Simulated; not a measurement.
# CaEuAl2F10, PBE: a self-consistent calculation at fixed positions

Program: an electronic-structure code (development build), plane waves with its own PAW datasets. The cell is a crystal's, with a point defect. It was generated, and needn't be a real material.

## Input

Lengths are in Å, energies in eV and positions fractional. Keys for the starting density, mixing and convergence are left out.

```yaml
crystal:
  lattice:
    - [4.292522, 3.185491, -0.105674]
    - [4.275131, -3.161506, -0.056205]
    - [3.182652, 0.060705, -6.851272]
  atoms:
    - { symbol: Ca, position: [0.541373, 0.458855, 0.74999] }
    - { symbol: Eu, position: [0.458001, 0.55117, 0.243416] }
    - { symbol: Al, position: [0.004025, 0.002944, 0.002125] }
    - { symbol: Al, position: [0.004585, 0.992052, 0.498019] }
    - { symbol: F, position: [0.947559, 0.054168, 0.752533] }
    - { symbol: F, position: [0.066476, 0.948428, 0.248676] }
    - { symbol: F, position: [0.734013, 0.289662, 0.027533] }
    - { symbol: F, position: [0.700885, 0.271617, 0.473783] }
    - { symbol: F, position: [0.273479, 0.704766, 0.972951] }
    - { symbol: F, position: [0.306876, 0.741553, 0.518237] }
    - { symbol: F, position: [0.755539, 0.784227, 0.114368] }
    - { symbol: F, position: [0.198263, 0.238245, 0.387657] }
    - { symbol: F, position: [0.243338, 0.201313, 0.882194] }
    - { symbol: F, position: [0.786347, 0.768594, 0.615866] }
kpoints:
  mp_grid: { grid: [4, 4, 3], shift: [0.5, 0.5, 0.0] }
magnetization:
  spin_polarized: false
scf:
  occupations: { method: fermi_dirac }
  lower_state_search: "off"
hamiltonian:
  pseudopotentials: { kind: paw }
  xc: pbe
basis:
  ecutwfc: 420
```

## Result

- Free energy: -19757.2844 eV per cell, -1411.2346 eV per atom (its zero depends on the PAW datasets)
- Energy extrapolated to zero smearing: -19756.8396 eV per cell
- Valence electrons: 103
- k-points at the start of the run: 24
- Spin: not polarised

Electrons near each atom are the smooth valence density's integral over a sphere (radii in Å: Ca 1.40, Eu 1.40, Al 1.40, F 0.96). The spheres may overlap, only waves up to 11 Å⁻¹ are summed, and the values aren't ionic charges.

| Atom | Electrons |
|---|---|
| Ca 1 | 8.57 |
| Eu 2 | 15.08 |
| Al 3 | 4.64 |
| Al 4 | 4.85 |
| F 5 | 6.77 |
| F 6 | 6.80 |
| F 7 | 6.80 |
| F 8 | 6.77 |
| F 9 | 6.79 |
| F 10 | 6.79 |
| F 11 | 6.83 |
| F 12 | 6.83 |
| F 13 | 6.82 |
| F 14 | 6.81 |

Long-wave Fourier components of the smooth valence density, as its integral over the cell times exp(-iG·r), in electrons:

| h k l | d, Å | Re | Im |
|---|---|---|---|
| 0 0 1 | 6.789 | 0.56 | -6.40 |
| 0 1 0 | 4.902 | -5.00 | 2.28 |
| 1 0 0 | 4.894 | -7.15 | -1.83 |
| 1 0 1 | 4.664 | -5.70 | 5.14 |
| 0 1 1 | 4.600 | 5.11 | 6.00 |
| 1 1 1 | 4.241 | -0.94 | -5.32 |
| 1 1 0 | 3.851 | 33.0 | -3.09 |
| 0 1 -1 | 3.550 | -6.16 | -4.80 |
| 1 0 -1 | 3.515 | 4.86 | -4.59 |
| 0 0 2 | 3.395 | -2.21 | -0.24 |
| 1 1 2 | 3.388 | -1.97 | 0.32 |
| 1 0 2 | 3.269 | 24.8 | 2.94 |
| 0 1 2 | 3.223 | 24.5 | -0.58 |
| 1 -1 0 | 3.173 | 24.6 | 3.02 |

This state isn't known to be the ground state.
